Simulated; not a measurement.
# ReSc3B, PBE: a self-consistent calculation at fixed positions

Program: an electronic-structure code (development build), plane waves with its own PAW datasets. The cell is a known structure type with other elements put in, then strained and with its atoms displaced. It was generated, and needn't be a real material.

## Input

Lengths are in Å, energies in eV and positions fractional. Keys for the starting density, mixing and convergence are left out.

```yaml
crystal:
  lattice:
    - [4.412017, 0.140356, 0.021465]
    - [0.140356, 4.337993, -0.076324]
    - [0.021465, -0.076324, 4.173621]
  atoms:
    - { symbol: Re, position: [0.990108, 0.016672, 0.984711] }
    - { symbol: Sc, position: [0.004668, 0.528756, 0.500399] }
    - { symbol: Sc, position: [0.502626, 0.020593, 0.499149] }
    - { symbol: Sc, position: [0.475883, 0.51483, 0.965099] }
    - { symbol: B, position: [0.525042, 0.4848, 0.502347] }
kpoints:
  mp_grid: { grid: [4, 4, 4], shift: [0.0, 0.0, 0.0] }
magnetization:
  spin_polarized: false
scf:
  occupations: { method: fermi_dirac }
  lower_state_search: "off"
hamiltonian:
  pseudopotentials: { kind: paw }
  xc: pbe
basis:
  ecutwfc: 420
```

## Result

- Free energy: -17428.5969 eV per cell, -3485.7194 eV per atom (its zero depends on the PAW datasets)
- Energy extrapolated to zero smearing: -17428.5148 eV per cell
- Valence electrons: 51
- k-points at the start of the run: 36
- Spin: not polarised

Electrons near each atom are the smooth valence density's integral over a sphere (radii in Å: Re 1.40, Sc 1.40, B 1.15). The spheres may overlap, only waves up to 11 Å⁻¹ are summed, and the values aren't ionic charges.

| Atom | Electrons |
|---|---|
| Re 1 | 13.48 |
| Sc 2 | 9.97 |
| Sc 3 | 10.04 |
| Sc 4 | 10.15 |
| B 5 | 3.36 |

Long-wave Fourier components of the smooth valence density, as its integral over the cell times exp(-iG·r), in electrons:

| h k l | d, Å | Re | Im |
|---|---|---|---|
| 1 0 0 | 4.405 | 0.77 | -0.32 |
| 0 1 0 | 4.329 | 0.72 | -0.19 |
| 0 0 1 | 4.171 | 0.40 | 2.87 |
| 1 1 0 | 3.192 | 4.00 | 2.31 |
| 0 1 -1 | 3.060 | 3.64 | 0.26 |
| 1 0 1 | 3.047 | 3.84 | -1.20 |
| 1 0 -1 | 3.011 | 3.45 | -0.05 |
| 1 -1 0 | 2.993 | 3.19 | 0.79 |
| 0 1 1 | 2.951 | 3.31 | -1.09 |
| 1 1 -1 | 2.558 | 21.7 | -3.74 |
| 1 1 1 | 2.513 | 21.2 | 0.04 |
| 1 -1 1 | 2.471 | 20.4 | 5.76 |
| 1 -1 -1 | 2.394 | 20.4 | 2.10 |
| 2 0 0 | 2.203 | 19.8 | 1.37 |

This state isn't known to be the ground state.
